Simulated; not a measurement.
# Fe4B4Tm2, r2SCAN: a self-consistent calculation at fixed positions

Program: an electronic-structure code (development build), plane waves with its own PAW datasets. The cell matches entry 1510692 of the Crystallography Open Database, at 1.020 times its volume per atom.

## Input

Lengths are in Å, energies in eV and positions fractional. Keys for the starting density, mixing and convergence are left out.

```yaml
crystal:
  lattice:
    - [0.0, 0.0, 9.40476923]
    - [-3.53056366, 3.53056366, 0.0]
    - [1.76528183, 1.76528183, -4.70238462]
  atoms:
    - { symbol: Fe, position: [0.0, 0.75, 0.5], spin: 4.0 }
    - { symbol: Fe, position: [0.5, 0.25, 0.5], spin: 4.0 }
    - { symbol: Fe, position: [0.0, 0.25, 0.5], spin: 4.0 }
    - { symbol: Fe, position: [0.5, 0.75, 0.5], spin: 4.0 }
    - { symbol: B, position: [0.375, 0.0, 0.0] }
    - { symbol: B, position: [0.875, 0.5, 0.0] }
    - { symbol: B, position: [0.125, 0.5, 0.0] }
    - { symbol: B, position: [0.625, 0.0, 0.0] }
    - { symbol: Tm, position: [0.0, 0.0, 0.0], spin: 2.0 }
    - { symbol: Tm, position: [0.5, 0.5, 0.0], spin: 2.0 }
kpoints:
  mp_grid: { grid: [4, 4, 7], shift: [0.5, 0.5, 0.5] }
magnetization:
  spin_polarized: true
scf:
  occupations: { method: fermi_dirac }
hamiltonian:
  pseudopotentials: { kind: paw }
  xc: r2scan
basis:
  ecutwfc: 500
```

## Result

- Free energy: -44418.6264 eV per cell, -4441.8626 eV per atom (its zero depends on the PAW datasets)
- Energy extrapolated to zero smearing: -44418.5060 eV per cell
- Valence electrons: 122
- k-points at the start of the run: 56 (the crystal's symmetry wasn't imposed)
- Spin: collinear
- Total spin moment of the cell: about 9.7 μB

Electrons near each atom are the smooth valence density's integral over a sphere (radii in Å: Fe 1.40, B 1.15, Tm 1.40). The spheres may overlap, only waves up to 11 Å⁻¹ are summed, and the values aren't ionic charges. The spin moments are the program's own, from other spheres that don't overlap.

| Atom | Electrons | Spin moment, μB |
|---|---|---|
| Fe 1 | 16.30 | 1.73 |
| Fe 2 | 16.30 | 1.75 |
| Fe 3 | 16.30 | 1.73 |
| Fe 4 | 16.30 | 1.75 |
| B 5 | 2.93 | -0.15 |
| B 6 | 2.93 | -0.15 |
| B 7 | 2.93 | -0.15 |
| B 8 | 2.93 | -0.15 |
| Tm 9 | 20.89 | 1.74 |
| Tm 10 | 20.89 | 1.74 |

Long-wave Fourier components of the smooth valence density, as its integral over the cell times exp(-iG·r), in electrons:

| h k l | d, Å | Re | Im |
|---|---|---|---|
| 2 0 -1 | 4.702 | -16.9 | 0.00 |
| 1 1 -1 | 3.305 | 28.5 | 0.00 |
| 1 -1 -1 | 3.305 | 28.5 | 0.00 |
| 1 1 0 | 3.305 | 28.5 | 0.00 |
| 1 -1 0 | 3.305 | 28.5 | 0.00 |
| 0 0 1 | 2.497 | -8.94 | 0.00 |
| 0 2 0 | 2.497 | -8.96 | 0.00 |
| 4 0 -2 | 2.351 | 61.4 | 0.00 |
| 3 1 -2 | 2.344 | 28.8 | 0.00 |
| 3 -1 -2 | 2.344 | 28.8 | 0.00 |
| 3 1 -1 | 2.344 | 28.8 | 0.00 |
| 3 -1 -1 | 2.344 | 28.8 | 0.00 |
| 2 0 -2 | 2.205 | 61.7 | 0.00 |
| 2 2 -1 | 2.205 | 61.7 | 0.00 |

A later search on this cell and these settings reached a state 1.7 meV per atom lower, so the state above isn't the ground state. An open f shell has many self-consistent states, and a run often ends in a higher one.
